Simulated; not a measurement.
# Ba2Ti2O6, PBE +U: a self-consistent calculation at fixed positions

Program: an electronic-structure code (development build), plane waves with its own PAW datasets. The cell matches entry 5910149 of the Crystallography Open Database, at 1.039 times its volume per atom.

## Input

Lengths are in Å, energies in eV and positions fractional. Keys for the starting density, mixing and convergence are left out.

```yaml
crystal:
  lattice:
    - [4.02152701, 0.0, 0.0]
    - [0.0, 8.04305402, 0.0]
    - [0.0, 0.0, 4.02152701]
  atoms:
    - { symbol: Ba, position: [0.0, 0.0, 0.0] }
    - { symbol: Ba, position: [0.0, 0.5, 0.0] }
    - { symbol: Ti, position: [0.5, 0.25, 0.5] }
    - { symbol: Ti, position: [0.5, 0.75, 0.5] }
    - { symbol: O, position: [0.5, 0.25, 0.0] }
    - { symbol: O, position: [0.5, 0.75, 0.0] }
    - { symbol: O, position: [0.0, 0.25, 0.5] }
    - { symbol: O, position: [0.0, 0.75, 0.5] }
    - { symbol: O, position: [0.5, 0.0, 0.5] }
    - { symbol: O, position: [0.5, 0.5, 0.5] }
kpoints:
  mp_grid: { grid: [5, 3, 5], shift: [0.5, 0.5, 0.5] }
magnetization:
  spin_polarized: true
scf:
  occupations: { method: fermi_dirac }
hamiltonian:
  pseudopotentials: { kind: paw }
  xc: pbe
  hubbard:
    projectors: all-electron-ortho-atomic
    sites: [{ species: Ti, l: d, u_eff: 1.38 }]
basis:
  ecutwfc: 420
```

## Result

- Free energy: -20316.7005 eV per cell, -2031.6700 eV per atom (its zero depends on the PAW datasets)
- Energy extrapolated to zero smearing: -20316.7005 eV per cell
- Valence electrons: 80
- k-points at the start of the run: 12
- Spin: collinear, with every site's spin moment under 0.01 μB

Electrons near each atom are the smooth valence density's integral over a sphere (radii in Å: Ba 1.40, Ti 1.40, O 0.95). The spheres may overlap, only waves up to 11 Å⁻¹ are summed, and the values aren't ionic charges.

| Atom | Electrons |
|---|---|
| Ba 1 | 7.45 |
| Ba 2 | 7.45 |
| Ti 3 | 11.57 |
| Ti 4 | 11.57 |
| O 5 | 5.70 |
| O 6 | 5.70 |
| O 7 | 5.70 |
| O 8 | 5.70 |
| O 9 | 5.70 |
| O 10 | 5.70 |

Long-wave Fourier components of the smooth valence density, as its integral over the cell times exp(-iG·r), in electrons:

| h k l | d, Å | Re | Im |
|---|---|---|---|
| 0 0 1 | 4.021 | -17.0 | 0.00 |
| 0 2 0 | 4.021 | -17.0 | 0.00 |
| 1 0 0 | 4.021 | -17.0 | 0.00 |
| 0 2 1 | 2.844 | 11.1 | 0.00 |
| 0 2 -1 | 2.844 | 11.1 | 0.00 |
| 1 0 1 | 2.844 | 11.1 | 0.00 |
| 1 0 -1 | 2.844 | 11.1 | 0.00 |
| 1 2 0 | 2.844 | 11.1 | 0.00 |
| 1 -2 0 | 2.844 | 11.1 | 0.00 |
| 1 2 1 | 2.322 | 14.2 | 0.00 |
| 1 2 -1 | 2.322 | 14.2 | 0.00 |
| 1 -2 1 | 2.322 | 14.2 | 0.00 |
| 1 -2 -1 | 2.322 | 14.2 | 0.00 |
| 0 0 2 | 2.011 | 29.9 | 0.00 |

This state isn't known to be the ground state.
